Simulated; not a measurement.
# Ag6Cd4Rb2, a composed functional: a self-consistent calculation at fixed positions

Program: an electronic-structure code (development build), plane waves with its own PAW datasets. The cell is a known structure type with other elements put in, at an estimated volume. It was generated, and needn't be a real material.

## Input

Lengths are in Å, energies in eV and positions fractional. Keys for the starting density, mixing and convergence are left out.

```yaml
crystal:
  lattice:
    - [0.0, 4.426108, 0.0]
    - [8.363105, -2.213054, 0.0]
    - [3.605516, 0.0, -8.128643]
  atoms:
    - { symbol: Ag, position: [0.0568, 0.1136, 0.601] }
    - { symbol: Ag, position: [0.9432, 0.8864, 0.399] }
    - { symbol: Cd, position: [0.5192, 0.0384, 0.7801] }
    - { symbol: Cd, position: [0.4808, 0.9616, 0.2199] }
    - { symbol: Ag, position: [0.5922, 0.1844, 0.3559] }
    - { symbol: Ag, position: [0.4078, 0.8156, 0.6441] }
    - { symbol: Ag, position: [0.6891, 0.3782, 0.5587] }
    - { symbol: Ag, position: [0.3109, 0.6218, 0.4413] }
    - { symbol: Cd, position: [0.1993, 0.3986, 0.3029] }
    - { symbol: Cd, position: [0.8007, 0.6014, 0.6971] }
    - { symbol: Rb, position: [0.1358, 0.2716, 0.9531] }
    - { symbol: Rb, position: [0.8642, 0.7284, 0.0469] }
kpoints:
  mp_grid: { grid: [4, 3, 3], shift: [0.0, 0.5, 0.5] }
magnetization:
  spin_polarized: false
scf:
  occupations: { method: cold, width: 0.2804 }
  lower_state_search: "off"
hamiltonian:
  pseudopotentials: { kind: paw }
  xc: { exchange: r2scan, correlation: pbe }
basis:
  ecutwfc: 500
```

## Result

- Free energy: -85246.2251 eV per cell, -7103.8521 eV per atom (its zero depends on the PAW datasets)
- Energy extrapolated to zero smearing: -85246.2153 eV per cell
- Valence electrons: 212
- k-points at the start of the run: 19
- Spin: not polarised

Electrons near each atom are the smooth valence density's integral over a sphere (radii in Å: Ag 1.40, Cd 1.40, Rb 1.40). The spheres may overlap, only waves up to 11 Å⁻¹ are summed, and the values aren't ionic charges.

| Atom | Electrons |
|---|---|
| Ag 1 | 18.11 |
| Ag 2 | 18.11 |
| Cd 3 | 18.86 |
| Cd 4 | 18.86 |
| Ag 5 | 18.11 |
| Ag 6 | 18.11 |
| Ag 7 | 18.10 |
| Ag 8 | 18.10 |
| Cd 9 | 18.81 |
| Cd 10 | 18.81 |
| Rb 11 | 7.49 |
| Rb 12 | 7.49 |

Long-wave Fourier components of the smooth valence density, as its integral over the cell times exp(-iG·r), in electrons:

| h k l | d, Å | Re | Im |
|---|---|---|---|
| 0 0 1 | 8.129 | -74.3 | 0.00 |
| 0 1 0 | 7.645 | 19.6 | 0.00 |
| 0 1 1 | 7.218 | -2.57 | 0.00 |
| 0 1 -1 | 4.699 | 17.6 | 0.00 |
| 0 1 2 | 4.404 | -7.50 | 0.00 |
| 1 0 0 | 4.252 | -22.6 | 0.00 |
| 1 -1 0 | 4.252 | -22.6 | 0.00 |
| 0 2 1 | 4.171 | 31.7 | 0.00 |
| 0 0 2 | 4.064 | -21.3 | 0.00 |
| 1 0 1 | 3.955 | -19.2 | 0.00 |
| 1 -1 -1 | 3.955 | -19.2 | 0.00 |
| 0 2 0 | 3.822 | 11.5 | 0.00 |
| 0 2 2 | 3.609 | -34.6 | 0.00 |
| 1 0 -1 | 3.604 | 20.4 | 0.00 |

This state isn't known to be the ground state.
